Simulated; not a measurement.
# Ba3P3Na3, r2SCAN: a self-consistent calculation at fixed positions

Program: an electronic-structure code (development build), plane waves with its own PAW datasets. The cell is disordered. It was generated, and needn't be a real material.

## Input

Lengths are in Å, energies in eV and positions fractional. Keys for the starting density, mixing and convergence are left out.

```yaml
crystal:
  lattice:
    - [5.886459, 0.555365, 0.446505]
    - [1.12445, 6.384227, -0.114945]
    - [-0.386546, 1.377944, 6.845853]
  atoms:
    - { symbol: Ba, position: [0.313603, 0.336709, 0.554117] }
    - { symbol: Ba, position: [0.832928, 0.272138, 0.319748] }
    - { symbol: Ba, position: [0.819994, 0.317068, 0.824866] }
    - { symbol: P, position: [0.352062, 0.573714, 0.86881] }
    - { symbol: P, position: [0.379662, 0.236273, 0.112427] }
    - { symbol: Na, position: [0.278891, 0.859295, 0.447688] }
    - { symbol: Na, position: [0.06709, 0.673469, 0.156643] }
    - { symbol: Na, position: [0.618252, 0.850044, 0.75702] }
    - { symbol: P, position: [0.054034, 0.873153, 0.786602] }
kpoints:
  mp_grid: { grid: [3, 3, 3], shift: [0.0, 0.0, 0.0] }
magnetization:
  spin_polarized: false
scf:
  occupations: { method: gaussian, width: 0.1366 }
  lower_state_search: "off"
hamiltonian:
  pseudopotentials: { kind: paw }
  xc: r2scan
basis:
  ecutwfc: 500
```

## Result

- Free energy: -24636.8607 eV per cell, -2737.4290 eV per atom (its zero depends on the PAW datasets)
- Energy extrapolated to zero smearing: -24636.8264 eV per cell
- Valence electrons: 72
- k-points at the start of the run: 14
- Spin: not polarised

Electrons near each atom are the smooth valence density's integral over a sphere (radii in Å: Ba 1.40, P 1.39, Na 1.40). The spheres may overlap, only waves up to 11 Å⁻¹ are summed, and the values aren't ionic charges.

| Atom | Electrons |
|---|---|
| Ba 1 | 7.51 |
| Ba 2 | 7.46 |
| Ba 3 | 7.51 |
| P 4 | 4.65 |
| P 5 | 4.31 |
| Na 6 | 8.37 |
| Na 7 | 8.40 |
| Na 8 | 8.38 |
| P 9 | 4.54 |

Long-wave Fourier components of the smooth valence density, as the integral over the cell of the density times exp(-iG·r), in electrons:

| h k l | d, Å | Re | Im |
|---|---|---|---|
| 0 0 1 | 6.895 | -3.03 | 5.70 |
| 0 1 0 | 6.171 | -2.08 | 0.34 |
| 1 0 0 | 5.720 | 2.18 | -6.74 |
| 0 1 1 | 5.024 | -8.69 | 5.73 |
| 1 1 0 | 4.877 | 5.97 | 2.25 |
| 1 0 -1 | 4.418 | 11.4 | 15.8 |
| 1 0 1 | 4.388 | -2.63 | -1.90 |
| 0 1 -1 | 4.266 | -2.42 | -1.41 |
| 1 1 1 | 4.234 | 2.60 | 3.63 |
| 1 1 -1 | 3.769 | -5.82 | 11.5 |
| 1 -1 0 | 3.738 | -12.1 | -0.12 |
| 0 0 2 | 3.448 | -7.89 | 3.47 |
| 1 -1 -1 | 3.438 | 11.5 | -9.37 |
| 0 1 2 | 3.244 | 1.20 | 0.79 |

This state isn't known to be the ground state.
